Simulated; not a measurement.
# Al4Li9, LDA: a self-consistent calculation at fixed positions

Program: an electronic-structure code (development build), plane waves with its own PAW datasets. The cell matches entry 1563404 of the Crystallography Open Database, at 0.990 times its volume per atom.

## Input

Lengths are in Å, energies in eV and positions fractional. Keys for the starting density, mixing and convergence are left out.

```yaml
crystal:
  lattice:
    - [9.42591352, 2.24440987, 0.0]
    - [9.42591352, -2.24440987, 0.0]
    - [1.41661773, 0.0, -5.21760889]
  atoms:
    - { symbol: Al, position: [0.8497, 0.8497, 0.21378] }
    - { symbol: Al, position: [0.1503, 0.1503, 0.78622] }
    - { symbol: Al, position: [0.38538, 0.38538, 0.93571] }
    - { symbol: Al, position: [0.61462, 0.61462, 0.06429] }
    - { symbol: Li, position: [0.0, 0.0, 0.0] }
    - { symbol: Li, position: [0.9144, 0.9144, 0.641] }
    - { symbol: Li, position: [0.0856, 0.0856, 0.359] }
    - { symbol: Li, position: [0.23302, 0.23302, 0.1569] }
    - { symbol: Li, position: [0.76698, 0.76698, 0.8431] }
    - { symbol: Li, position: [0.3081, 0.3081, 0.5235] }
    - { symbol: Li, position: [0.6919, 0.6919, 0.4765] }
    - { symbol: Li, position: [0.45656, 0.45656, 0.3255] }
    - { symbol: Li, position: [0.54344, 0.54344, 0.6745] }
kpoints:
  mp_grid: { grid: [4, 4, 4], shift: [0.0, 0.0, 0.0] }
magnetization:
  spin_polarized: false
scf:
  occupations: { method: fermi_dirac }
  lower_state_search: "off"
hamiltonian:
  pseudopotentials: { kind: paw }
  xc: lda
basis:
  ecutwfc: 420
```

## Result

- Free energy: -3868.4106 eV per cell, -297.5700 eV per atom (its zero depends on the PAW datasets)
- Energy extrapolated to zero smearing: -3868.3506 eV per cell
- Valence electrons: 39
- k-points at the start of the run: 24
- Spin: not polarised

Electrons near each atom are the smooth valence density's integral over a sphere (radii in Å: Al 1.40, Li 1.40). The spheres may overlap, only waves up to 11 Å⁻¹ are summed, and the values aren't ionic charges.

| Atom | Electrons |
|---|---|
| Al 1 | 1.99 |
| Al 2 | 1.99 |
| Al 3 | 1.99 |
| Al 4 | 1.99 |
| Li 5 | 2.66 |
| Li 6 | 2.70 |
| Li 7 | 2.70 |
| Li 8 | 2.64 |
| Li 9 | 2.64 |
| Li 10 | 2.70 |
| Li 11 | 2.70 |
| Li 12 | 2.64 |
| Li 13 | 2.64 |

Long-wave Fourier components of the smooth valence density, as its integral over the cell times exp(-iG·r), in electrons:

| h k l | d, Å | Re | Im |
|---|---|---|---|
| 1 1 0 | 9.097 | -0.34 | 0.00 |
| 0 0 1 | 5.218 | -0.88 | 0.00 |
| 1 1 1 | 5.145 | -0.25 | 0.00 |
| 2 2 0 | 4.548 | 1.12 | 0.00 |
| 1 0 0 | 4.358 | 0.17 | 0.00 |
| 0 1 0 | 4.358 | 0.17 | 0.00 |
| 1 1 -1 | 4.087 | 1.03 | 0.00 |
| 2 2 1 | 3.984 | 2.95 | 0.00 |
| 2 1 0 | 3.608 | 0.63 | 0.00 |
| 1 2 0 | 3.608 | 0.63 | 0.00 |
| 0 1 1 | 3.453 | -1.20 | 0.00 |
| 1 0 1 | 3.453 | -1.20 | 0.00 |
| 0 1 -1 | 3.246 | 6.04 | 0.00 |
| 1 0 -1 | 3.246 | 6.04 | 0.00 |

This state isn't known to be the ground state.
